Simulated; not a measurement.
# Fe2W2O8, PBE: a self-consistent calculation at fixed positions

Program: an electronic-structure code (development build), plane waves with its own PAW datasets. The cell matches entry 9008124 of the Crystallography Open Database, at 1.029 times its volume per atom.

## Input

Lengths are in Å, energies in eV and positions fractional. Keys for the starting density, mixing and convergence are left out.

```yaml
crystal:
  lattice:
    - [4.775576, 0.0, 0.0]
    - [0.0, 5.757952, 0.0]
    - [0.0, 0.0, 4.999715]
  atoms:
    - { symbol: Fe, position: [0.5, 0.6744, 0.25] }
    - { symbol: Fe, position: [0.5, 0.3256, 0.75] }
    - { symbol: W, position: [0.0, 0.1799, 0.25] }
    - { symbol: W, position: [0.0, 0.8201, 0.75] }
    - { symbol: O, position: [0.2159, 0.105, 0.566] }
    - { symbol: O, position: [0.7841, 0.105, 0.934] }
    - { symbol: O, position: [0.7841, 0.895, 0.434] }
    - { symbol: O, position: [0.2159, 0.895, 0.066] }
    - { symbol: O, position: [0.2538, 0.3744, 0.1096] }
    - { symbol: O, position: [0.7462, 0.3744, 0.3904] }
    - { symbol: O, position: [0.7462, 0.6256, 0.8904] }
    - { symbol: O, position: [0.2538, 0.6256, 0.6096] }
kpoints:
  mp_grid: { grid: [4, 3, 4], shift: [0.5, 0.5, 0.0] }
magnetization:
  spin_polarized: false
scf:
  occupations: { method: fermi_dirac }
  lower_state_search: "off"
hamiltonian:
  pseudopotentials: { kind: paw }
  xc: pbe
basis:
  ecutwfc: 420
```

## Result

- Free energy: -34268.4457 eV per cell, -2855.7038 eV per atom (its zero depends on the PAW datasets)
- Energy extrapolated to zero smearing: -34268.2886 eV per cell
- Valence electrons: 108
- k-points at the start of the run: 16
- Spin: not polarised

Electrons near each atom are the smooth valence density's integral over a sphere (radii in Å: Fe 1.40, W 1.40, O 0.95). The spheres may overlap, only waves up to 11 Å⁻¹ are summed, and the values aren't ionic charges.

| Atom | Electrons |
|---|---|
| Fe 1 | 15.40 |
| Fe 2 | 15.40 |
| W 3 | 13.54 |
| W 4 | 13.54 |
| O 5 | 5.74 |
| O 6 | 5.74 |
| O 7 | 5.74 |
| O 8 | 5.74 |
| O 9 | 5.74 |
| O 10 | 5.74 |
| O 11 | 5.74 |
| O 12 | 5.74 |

Long-wave Fourier components of the smooth valence density, as the integral over the cell of the density times exp(-iG·r), in electrons:

| h k l | d, Å | Re | Im |
|---|---|---|---|
| 0 1 0 | 5.758 | -1.51 | 0.00 |
| 1 0 0 | 4.776 | -2.72 | 0.00 |
| 0 1 1 | 3.775 | 2.47 | 0.00 |
| 0 1 -1 | 3.775 | -2.47 | 0.00 |
| 1 1 0 | 3.676 | 22.3 | 0.00 |
| 1 -1 0 | 3.676 | 22.3 | 0.00 |
| 1 1 1 | 2.962 | -31.5 | 0.00 |
| 1 1 -1 | 2.962 | 31.6 | 0.00 |
| 1 -1 1 | 2.962 | 31.5 | 0.00 |
| 1 -1 -1 | 2.962 | -31.6 | 0.00 |
| 0 2 0 | 2.879 | -17.5 | 0.00 |
| 0 0 2 | 2.500 | -18.2 | 0.00 |
| 0 2 1 | 2.495 | -9.38 | 0.00 |
| 0 2 -1 | 2.495 | 9.38 | 0.00 |

This state isn't known to be the ground state. Spin polarisation was switched off, and a magnetic state may lie much lower.
